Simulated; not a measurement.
# Sr6Ga2N6, r2SCAN: a self-consistent calculation at fixed positions

Program: an electronic-structure code (development build), plane waves with its own PAW datasets. The cell is a slab in vacuum. It was generated, and needn't be a real material.

## Input

Lengths are in Å, energies in eV and positions fractional. Keys for the starting density, mixing and convergence are left out.

```yaml
crystal:
  lattice:
    - [7.414801, 0.0, 0.0]
    - [-3.742364, -6.455971, 0.0]
    - [0.0, 0.0, 19.88908677]
  atoms:
    - { symbol: Sr, position: [0.273889, 0.350165, 0.43905242] }
    - { symbol: Sr, position: [0.360528, 0.079521, 0.57387321] }
    - { symbol: Sr, position: [0.085891, 0.714873, 0.43733743] }
    - { symbol: Sr, position: [0.737879, 0.668153, 0.56983468] }
    - { symbol: Sr, position: [0.6418, 0.933633, 0.43780147] }
    - { symbol: Sr, position: [0.924894, 0.287729, 0.56917328] }
    - { symbol: Ga, position: [0.656113, 0.341786, 0.42612679] }
    - { symbol: Ga, position: [0.358074, 0.661155, 0.56365838] }
    - { symbol: "N", position: [0.399926, 0.095773, 0.43164747] }
    - { symbol: "N", position: [0.102675, 0.683571, 0.56257753] }
    - { symbol: "N", position: [0.700639, 0.623485, 0.43353339] }
    - { symbol: "N", position: [0.607438, 0.887247, 0.57190307] }
    - { symbol: "N", position: [0.928344, 0.315412, 0.43319815] }
    - { symbol: "N", position: [0.3162, 0.386092, 0.56402499] }
kpoints:
  mp_grid: { grid: [3, 3, 1], shift: [0.0, 0.5, 0.0] }
magnetization:
  spin_polarized: false
scf:
  occupations: { method: fermi_dirac }
hamiltonian:
  pseudopotentials: { kind: paw }
  xc: r2scan
basis:
  ecutwfc: 500
efield:
  axis: 3
  dipole_correction: true
```

## Result

- Free energy: -31226.7177 eV per cell, -2230.4798 eV per atom (its zero depends on the PAW datasets)
- Energy extrapolated to zero smearing: -31226.7153 eV per cell
- Valence electrons: 116
- k-points at the start of the run: 5
- Spin: not polarised

Electrons near each atom are the smooth valence density's integral over a sphere (radii in Å: Sr 1.40, Ga 1.40, N 1.02). The spheres may overlap, only waves up to 11 Å⁻¹ are summed, and the values aren't ionic charges.

| Atom | Electrons |
|---|---|
| Sr 1 | 8.19 |
| Sr 2 | 8.10 |
| Sr 3 | 8.14 |
| Sr 4 | 8.21 |
| Sr 5 | 8.13 |
| Sr 6 | 8.11 |
| Ga 7 | 12.60 |
| Ga 8 | 13.05 |
| N 9 | 4.79 |
| N 10 | 4.75 |
| N 11 | 4.71 |
| N 12 | 4.90 |
| N 13 | 4.70 |
| N 14 | 4.79 |

Long-wave Fourier components of the smooth valence density, as the integral over the cell of the density times exp(-iG·r), in electrons:

| h k l | d, Å | Re | Im |
|---|---|---|---|
| 0 0 1 | 19.889 | -104 | 0.61 |
| 0 0 2 | 9.944 | 72.9 | -0.83 |
| 0 0 3 | 6.630 | -30.9 | 0.54 |
| 0 1 0 | 6.456 | -14.0 | 0.71 |
| 1 -1 0 | 6.445 | -10.2 | 1.60 |
| 1 0 0 | 6.415 | -14.7 | -0.18 |
| 0 1 1 | 6.141 | 4.73 | -0.30 |
| 0 1 -1 | 6.141 | 20.9 | -1.64 |
| 1 -1 1 | 6.131 | 0.78 | -0.75 |
| 1 -1 -1 | 6.131 | 17.5 | -2.97 |
| 1 0 1 | 6.105 | 20.0 | 0.23 |
| 1 0 -1 | 6.105 | 6.26 | 0.85 |
| 0 1 2 | 5.415 | 4.79 | 0.71 |
| 0 1 -2 | 5.415 | -23.8 | 2.54 |

This state isn't known to be the ground state.
